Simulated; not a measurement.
# F10Yb2, PBE: a self-consistent calculation at fixed positions

Program: an electronic-structure code (development build), plane waves with its own PAW datasets. The cell is a known structure type with other elements put in, then strained and with its atoms displaced. It was generated, and needn't be a real material.

## Input

Lengths are in Å, energies in eV and positions fractional. Keys for the starting density, mixing and convergence are left out.

```yaml
crystal:
  lattice:
    - [-0.100239, 5.100649, -0.028975]
    - [5.066815, -0.100239, -0.004288]
    - [2.48771, 2.530086, -5.598369]
  atoms:
    - { symbol: F, position: [0.327821, 0.122765, 0.797478] }
    - { symbol: F, position: [0.66181, 0.892158, 0.239288] }
    - { symbol: Yb, position: [0.895432, 0.625187, 0.737168] }
    - { symbol: Yb, position: [0.123569, 0.396523, 0.225394] }
    - { symbol: F, position: [0.87294, 0.702417, 0.098362] }
    - { symbol: F, position: [0.152499, 0.016731, 0.603542] }
    - { symbol: F, position: [0.505009, 0.244435, 0.093071] }
    - { symbol: F, position: [0.794105, 0.345292, 0.577355] }
    - { symbol: F, position: [0.07106, 0.266547, 0.916342] }
    - { symbol: F, position: [0.831184, 0.943339, 0.451689] }
    - { symbol: F, position: [0.481783, 0.80885, 0.891197] }
    - { symbol: F, position: [0.273842, 0.611765, 0.424068] }
kpoints:
  mp_grid: { grid: [4, 4, 3], shift: [0.5, 0.0, 0.0] }
magnetization:
  spin_polarized: false
scf:
  occupations: { method: fermi_dirac }
  lower_state_search: "off"
hamiltonian:
  pseudopotentials: { kind: paw }
  xc: pbe
basis:
  ecutwfc: 420
```

## Result

- Free energy: -35668.7208 eV per cell, -2972.3934 eV per atom (its zero depends on the PAW datasets)
- Energy extrapolated to zero smearing: -35668.3893 eV per cell
- Valence electrons: 118
- k-points at the start of the run: 24
- Spin: not polarised

Electrons near each atom are the smooth valence density's integral over a sphere (radii in Å: F 0.96, Yb 1.40). The spheres may overlap, only waves up to 11 Å⁻¹ are summed, and the values aren't ionic charges.

| Atom | Electrons |
|---|---|
| F 1 | 6.45 |
| F 2 | 6.41 |
| Yb 3 | 22.15 |
| Yb 4 | 21.99 |
| F 5 | 6.63 |
| F 6 | 6.69 |
| F 7 | 6.67 |
| F 8 | 6.70 |
| F 9 | 6.64 |
| F 10 | 6.67 |
| F 11 | 6.61 |
| F 12 | 6.65 |

Long-wave Fourier components of the smooth valence density, as its integral over the cell times exp(-iG·r), in electrons:

| h k l | d, Å | Re | Im |
|---|---|---|---|
| 0 0 1 | 5.582 | 2.07 | 1.96 |
| 1 0 1 | 4.656 | -20.1 | 0.18 |
| 1 0 0 | 4.618 | 28.3 | -0.45 |
| 0 1 1 | 4.615 | -15.8 | 0.00 |
| 0 1 0 | 4.608 | -16.4 | 1.31 |
| 1 -1 0 | 3.666 | -1.31 | 2.28 |
| 1 1 1 | 3.524 | 1.39 | -0.79 |
| 1 -1 1 | 3.073 | 39.8 | -1.51 |
| 1 -1 -1 | 3.055 | -35.6 | 0.82 |
| 1 0 2 | 3.021 | -5.89 | -6.62 |
| 0 1 2 | 3.001 | 10.3 | 3.54 |
| 0 1 -1 | 2.996 | 7.82 | -9.72 |
| 1 1 2 | 2.992 | 47.4 | 2.57 |
| 1 0 -1 | 2.990 | 1.99 | -7.52 |

This state isn't known to be the ground state.
